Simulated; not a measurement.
# NiTiSb, PBE: a self-consistent calculation at fixed positions

Program: an electronic-structure code (development build), plane waves with its own PAW datasets. The cell is disordered. It was generated, and needn't be a real material.

## Input

Lengths are in Å, energies in eV and positions fractional. Keys for the starting density, mixing and convergence are left out.

```yaml
crystal:
  lattice:
    - [3.641479, 0.904527, -0.229678]
    - [0.366213, 3.746671, 0.507285]
    - [0.21679, -0.346735, 4.207678]
  atoms:
    - { symbol: Ni, position: [0.746852, 0.953195, 0.932487] }
    - { symbol: Ti, position: [0.416149, 0.55909, 0.228308] }
    - { symbol: Sb, position: [0.058743, 0.351499, 0.688596] }
kpoints:
  mp_grid: { grid: [5, 5, 4], shift: [0.5, 0.5, 0.5] }
magnetization:
  spin_polarized: false
scf:
  occupations: { method: fermi_dirac }
  lower_state_search: "off"
hamiltonian:
  pseudopotentials: { kind: paw }
  xc: pbe
basis:
  ecutwfc: 420
```

## Result

- Free energy: -14823.9870 eV per cell, -4941.3290 eV per atom (its zero depends on the PAW datasets)
- Energy extrapolated to zero smearing: -14823.9468 eV per cell
- Valence electrons: 45
- k-points at the start of the run: 50
- Spin: not polarised

Electrons near each atom are the smooth valence density's integral over a sphere (radii in Å: Ni 1.38, Ti 1.40, Sb 1.40). The spheres may overlap, only waves up to 11 Å⁻¹ are summed, and the values aren't ionic charges.

| Atom | Electrons |
|---|---|
| Ni 1 | 17.83 |
| Ti 2 | 10.78 |
| Sb 3 | 13.36 |

Long-wave Fourier components of the smooth valence density, as its integral over the cell times exp(-iG·r), in electrons:

| h k l | d, Å | Re | Im |
|---|---|---|---|
| 0 0 1 | 4.215 | 11.2 | 7.74 |
| 0 1 0 | 3.587 | 0.37 | -0.92 |
| 1 0 0 | 3.553 | 2.08 | 6.93 |
| 1 1 0 | 3.072 | -4.66 | 9.50 |
| 0 1 1 | 2.832 | 19.8 | 13.4 |
| 1 0 -1 | 2.789 | 2.00 | -0.29 |
| 1 0 1 | 2.650 | -9.61 | 24.6 |
| 0 1 -1 | 2.641 | 5.38 | -0.52 |
| 1 1 1 | 2.501 | -0.33 | -1.15 |
| 1 1 -1 | 2.465 | -0.06 | 25.3 |
| 1 -1 0 | 2.193 | 4.71 | 21.4 |
| 0 0 2 | 2.107 | -2.16 | 2.44 |
| 1 -1 -1 | 2.008 | 9.17 | 10.8 |
| 1 -1 1 | 1.888 | -1.93 | 4.14 |

This state isn't known to be the ground state.
